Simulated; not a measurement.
# S8Ru4Cd2Ge2, PBE: a self-consistent calculation at fixed positions

Program: an electronic-structure code (development build), plane waves with its own PAW datasets. The cell is a known structure type with other elements put in, then strained and with its atoms displaced. It was generated, and needn't be a real material.

## Input

Lengths are in Å, energies in eV and positions fractional. Keys for the starting density, mixing and convergence are left out.

```yaml
crystal:
  lattice:
    - [7.571389, 0.117868, 0.013643]
    - [0.100445, 6.321808, -0.016535]
    - [0.011173, -0.015889, 6.05409]
  atoms:
    - { symbol: S, position: [0.220719, 0.34483, 0.374346] }
    - { symbol: S, position: [0.279025, 0.648018, 0.85758] }
    - { symbol: S, position: [0.766974, 0.34374, 0.360481] }
    - { symbol: S, position: [0.721491, 0.664314, 0.847288] }
    - { symbol: S, position: [0.006392, 0.193863, 0.841685] }
    - { symbol: S, position: [0.503327, 0.792232, 0.341465] }
    - { symbol: Ru, position: [0.255944, 0.318631, 0.983371] }
    - { symbol: Ru, position: [0.259193, 0.679582, 0.492854] }
    - { symbol: Ru, position: [0.751764, 0.322326, 0.994398] }
    - { symbol: Ru, position: [0.743277, 0.674289, 0.507614] }
    - { symbol: S, position: [0.995795, 0.858052, 0.3946] }
    - { symbol: S, position: [0.500118, 0.146286, 0.891897] }
    - { symbol: Cd, position: [0.99366, 0.842426, 0.995308] }
    - { symbol: Cd, position: [0.497617, 0.160416, 0.486658] }
    - { symbol: Ge, position: [0.005782, 0.173783, 0.489288] }
    - { symbol: Ge, position: [0.500493, 0.808712, 0.989917] }
kpoints:
  mp_grid: { grid: [3, 3, 3], shift: [0.5, 0.0, 0.5] }
magnetization:
  spin_polarized: false
scf:
  occupations: { method: fermi_dirac }
  lower_state_search: "off"
hamiltonian:
  pseudopotentials: { kind: paw }
  xc: pbe
basis:
  ecutwfc: 420
```

## Result

- Free energy: -55826.8440 eV per cell, -3489.1777 eV per atom (its zero depends on the PAW datasets)
- Energy extrapolated to zero smearing: -55826.6670 eV per cell
- Valence electrons: 180
- k-points at the start of the run: 14
- Spin: not polarised

Electrons near each atom are the smooth valence density's integral over a sphere (radii in Å: S 1.32, Ru 1.40, Cd 1.40, Ge 1.40). The spheres may overlap, only waves up to 11 Å⁻¹ are summed, and the values aren't ionic charges.

| Atom | Electrons |
|---|---|
| S 1 | 5.76 |
| S 2 | 5.82 |
| S 3 | 5.75 |
| S 4 | 6.05 |
| S 5 | 5.84 |
| S 6 | 5.93 |
| Ru 7 | 15.54 |
| Ru 8 | 15.55 |
| Ru 9 | 15.44 |
| Ru 10 | 15.73 |
| S 11 | 5.75 |
| S 12 | 5.77 |
| Cd 13 | 18.88 |
| Cd 14 | 18.89 |
| Ge 15 | 13.86 |
| Ge 16 | 13.85 |

Long-wave Fourier components of the smooth valence density, as its integral over the cell times exp(-iG·r), in electrons:

| h k l | d, Å | Re | Im |
|---|---|---|---|
| 1 0 0 | 7.569 | -2.27 | 0.16 |
| 0 1 0 | 6.319 | 3.26 | 0.24 |
| 0 0 1 | 6.054 | -0.76 | 1.64 |
| 1 1 0 | 4.928 | 1.11 | 2.00 |
| 1 -1 0 | 4.777 | 4.39 | -2.45 |
| 1 0 1 | 4.736 | 7.20 | 1.28 |
| 1 0 -1 | 4.719 | 7.12 | 1.21 |
| 0 1 -1 | 4.383 | 1.25 | 3.84 |
| 0 1 1 | 4.360 | -1.34 | 1.24 |
| 1 1 -1 | 3.825 | 5.27 | 3.24 |
| 1 1 1 | 3.819 | 6.57 | -0.20 |
| 2 0 0 | 3.784 | 6.79 | 1.53 |
| 1 -1 1 | 3.762 | 5.10 | 2.72 |
| 1 -1 -1 | 3.739 | 6.66 | -2.53 |

This state isn't known to be the ground state.
